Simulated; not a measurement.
# NaNbO3Br, PBE: a self-consistent calculation at fixed positions

Program: an electronic-structure code (development build), plane waves with its own PAW datasets. The cell is a crystal's, with a point defect. It was generated, and needn't be a real material.

## Input

Lengths are in Å, energies in eV and positions fractional. Keys for the starting density, mixing and convergence are left out.

```yaml
crystal:
  lattice:
    - [4.601141, 0.016105, -0.208584]
    - [0.016105, 4.645192, -0.003649]
    - [-0.208584, -0.003649, 4.64104]
  atoms:
    - { symbol: Na, position: [0.013053, 0.990843, 0.993876] }
    - { symbol: Nb, position: [0.497921, 0.500759, 0.505984] }
    - { symbol: O, position: [0.499976, 0.487458, 0.982731] }
    - { symbol: O, position: [0.002725, 0.513398, 0.492495] }
    - { symbol: O, position: [0.495994, 0.986846, 0.481556] }
    - { symbol: Br, position: [0.931825, 0.214914, 0.465504] }
kpoints:
  mp_grid: { grid: [4, 4, 4], shift: [0.5, 0.0, 0.5] }
magnetization:
  spin_polarized: false
scf:
  occupations: { method: fermi_dirac }
  lower_state_search: "off"
hamiltonian:
  pseudopotentials: { kind: paw }
  xc: pbe
basis:
  ecutwfc: 420
```

## Result

- Free energy: -10517.4001 eV per cell, -1752.9000 eV per atom (its zero depends on the PAW datasets)
- Energy extrapolated to zero smearing: -10517.3539 eV per cell
- Valence electrons: 47
- k-points at the start of the run: 32
- Spin: not polarised

Electrons near each atom are the smooth valence density's integral over a sphere (radii in Å: Na 1.40, Nb 1.40, O 0.95, Br 1.40). The spheres may overlap, only waves up to 11 Å⁻¹ are summed, and the values aren't ionic charges.

| Atom | Electrons |
|---|---|
| Na 1 | 8.31 |
| Nb 2 | 11.10 |
| O 3 | 5.47 |
| O 4 | 6.15 |
| O 5 | 5.54 |
| Br 6 | 8.22 |

Long-wave Fourier components of the smooth valence density, as its integral over the cell times exp(-iG·r), in electrons:

| h k l | d, Å | Re | Im |
|---|---|---|---|
| 0 1 0 | 4.645 | -5.99 | -3.61 |
| 0 0 1 | 4.627 | -11.5 | -0.62 |
| 1 0 0 | 4.587 | -3.22 | 0.98 |
| 1 0 -1 | 3.415 | 6.40 | -0.79 |
| 0 1 -1 | 3.280 | 9.23 | 3.20 |
| 0 1 1 | 3.276 | 8.07 | 1.16 |
| 1 1 0 | 3.275 | 11.6 | -2.35 |
| 1 -1 0 | 3.253 | 8.62 | 1.79 |
| 1 0 1 | 3.120 | 6.75 | -2.25 |
| 1 1 -1 | 2.759 | 11.8 | 0.64 |
| 1 -1 -1 | 2.744 | 12.7 | -5.09 |
| 1 1 1 | 2.595 | 10.8 | 2.97 |
| 1 -1 1 | 2.585 | 13.4 | -1.38 |
| 0 2 0 | 2.323 | 20.0 | 0.27 |

This state isn't known to be the ground state.
